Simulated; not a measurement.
# Bi4O10Ge2, r2SCAN: a self-consistent calculation at fixed positions

Program: an electronic-structure code (development build), plane waves with its own PAW datasets. The cell matches entry 1526265 of the Crystallography Open Database, at 1.016 times its volume per atom.

## Input

Lengths are in Å, energies in eV and positions fractional. Keys for the starting density, mixing and convergence are left out.

```yaml
crystal:
  lattice:
    - [7.87447117, 2.76086488, 0.0]
    - [7.87447117, -2.76086488, 0.0]
    - [0.0, 0.0, -5.40411783]
  atoms:
    - { symbol: Bi, position: [0.38585, 0.94969, 0.75] }
    - { symbol: Bi, position: [0.61415, 0.05031, 0.25] }
    - { symbol: Bi, position: [0.05031, 0.61415, 0.75] }
    - { symbol: Bi, position: [0.94969, 0.38585, 0.25] }
    - { symbol: O, position: [0.579, 0.421, 0.471] }
    - { symbol: O, position: [0.421, 0.579, 0.971] }
    - { symbol: O, position: [0.2638, 0.9278, 0.334] }
    - { symbol: O, position: [0.7362, 0.0722, 0.834] }
    - { symbol: O, position: [0.0722, 0.7362, 0.334] }
    - { symbol: O, position: [0.9278, 0.2638, 0.834] }
    - { symbol: Ge, position: [0.6862, 0.3138, 0.7874] }
    - { symbol: Ge, position: [0.3138, 0.6862, 0.2874] }
    - { symbol: O, position: [0.735, 0.771, 0.525] }
    - { symbol: O, position: [0.265, 0.229, 0.025] }
    - { symbol: O, position: [0.229, 0.265, 0.525] }
    - { symbol: O, position: [0.771, 0.735, 0.025] }
kpoints:
  mp_grid: { grid: [4, 4, 4], shift: [0.0, 0.0, 0.0] }
magnetization:
  spin_polarized: false
scf:
  occupations: { method: fermi_dirac }
  lower_state_search: "off"
hamiltonian:
  pseudopotentials: { kind: paw }
  xc: r2scan
basis:
  ecutwfc: 500
```

## Result

- Free energy: -63934.3490 eV per cell, -3995.8968 eV per atom (its zero depends on the PAW datasets)
- Energy extrapolated to zero smearing: -63934.3490 eV per cell
- Valence electrons: 148
- k-points at the start of the run: 21
- Spin: not polarised

Electrons near each atom are the smooth valence density's integral over a sphere (radii in Å: Bi 1.40, O 0.95, Ge 1.40). The spheres may overlap, only waves up to 11 Å⁻¹ are summed, and the values aren't ionic charges.

| Atom | Electrons |
|---|---|
| Bi 1 | 12.64 |
| Bi 2 | 12.64 |
| Bi 3 | 12.64 |
| Bi 4 | 12.64 |
| O 5 | 5.83 |
| O 6 | 5.83 |
| O 7 | 5.75 |
| O 8 | 5.75 |
| O 9 | 5.75 |
| O 10 | 5.75 |
| Ge 11 | 14.93 |
| Ge 12 | 14.93 |
| O 13 | 5.72 |
| O 14 | 5.72 |
| O 15 | 5.72 |
| O 16 | 5.72 |

Long-wave Fourier components of the smooth valence density, as its integral over the cell times exp(-iG·r), in electrons:

| h k l | d, Å | Re | Im |
|---|---|---|---|
| 1 1 0 | 7.875 | -4.61 | 0.00 |
| 0 1 0 | 5.211 | -4.97 | 0.00 |
| 1 0 0 | 5.211 | -4.97 | 0.00 |
| 2 2 0 | 3.937 | 18.0 | 0.00 |
| 1 2 0 | 3.805 | -28.2 | 0.00 |
| 2 1 0 | 3.805 | -28.2 | 0.00 |
| 0 1 1 | 3.751 | 12.1 | -7.01 |
| 0 1 -1 | 3.751 | -12.1 | -7.01 |
| 1 0 1 | 3.751 | -12.1 | 7.01 |
| 1 0 -1 | 3.751 | 12.1 | 7.01 |
| 1 2 1 | 3.111 | 45.0 | 1.89 |
| 1 2 -1 | 3.111 | -45.0 | 1.89 |
| 2 1 1 | 3.111 | -45.0 | -1.89 |
| 2 1 -1 | 3.111 | 45.0 | -1.89 |

This state isn't known to be the ground state.
